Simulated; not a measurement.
# DyPb3, r2SCAN: a self-consistent calculation at fixed positions

Program: an electronic-structure code (development build), plane waves with its own PAW datasets. The cell is a known structure type with other elements put in, at an estimated volume. It was generated, and needn't be a real material.

## Input

Lengths are in Å, energies in eV and positions fractional. Keys for the starting density, mixing and convergence are left out.

```yaml
crystal:
  lattice:
    - [4.841578, 0.0, 0.0]
    - [0.0, 4.841578, 0.0]
    - [0.0, 0.0, 4.841578]
  atoms:
    - { symbol: Dy, position: [0.0, 0.0, 0.0] }
    - { symbol: Pb, position: [0.0, 0.5, 0.5] }
    - { symbol: Pb, position: [0.5, 0.0, 0.5] }
    - { symbol: Pb, position: [0.5, 0.5, 0.0] }
kpoints:
  mp_grid: { grid: [4, 4, 4], shift: [0.5, 0.5, 0.5] }
magnetization:
  spin_polarized: false
scf:
  occupations: { method: fermi_dirac, width: 0.0206 }
  lower_state_search: "off"
hamiltonian:
  pseudopotentials: { kind: paw }
  xc: r2scan
basis:
  ecutwfc: 500
```

## Result

- Free energy: -46377.4790 eV per cell, -11594.3698 eV per atom (its zero depends on the PAW datasets)
- Energy extrapolated to zero smearing: -46377.4644 eV per cell
- Valence electrons: 62
- k-points at the start of the run: 4
- Spin: not polarised

Electrons near each atom are the smooth valence density's integral over a sphere (radii in Å: Dy 1.40, Pb 1.40). The spheres may overlap, only waves up to 11 Å⁻¹ are summed, and the values aren't ionic charges.

| Atom | Electrons |
|---|---|
| Dy 1 | 17.81 |
| Pb 2 | 12.06 |
| Pb 3 | 12.06 |
| Pb 4 | 12.06 |

Long-wave Fourier components of the smooth valence density, as its integral over the cell times exp(-iG·r), in electrons:

| h k l | d, Å | Re | Im |
|---|---|---|---|
| 0 0 1 | 4.842 | 5.50 | 0.00 |
| 0 1 0 | 4.842 | 5.50 | 0.00 |
| 1 0 0 | 4.842 | 5.50 | 0.00 |
| 0 1 1 | 3.424 | 5.18 | 0.00 |
| 0 1 -1 | 3.424 | 5.18 | 0.00 |
| 1 0 1 | 3.424 | 5.18 | 0.00 |
| 1 0 -1 | 3.424 | 5.18 | 0.00 |
| 1 1 0 | 3.424 | 5.18 | 0.00 |
| 1 -1 0 | 3.424 | 5.18 | 0.00 |
| 1 1 1 | 2.795 | 32.8 | 0.00 |
| 1 1 -1 | 2.795 | 32.8 | 0.00 |
| 1 -1 1 | 2.795 | 32.8 | 0.00 |
| 1 -1 -1 | 2.795 | 32.8 | 0.00 |
| 0 0 2 | 2.421 | 27.9 | 0.00 |

A later search on this cell and these settings reached a state 56 meV per atom lower, so the state above isn't the ground state.
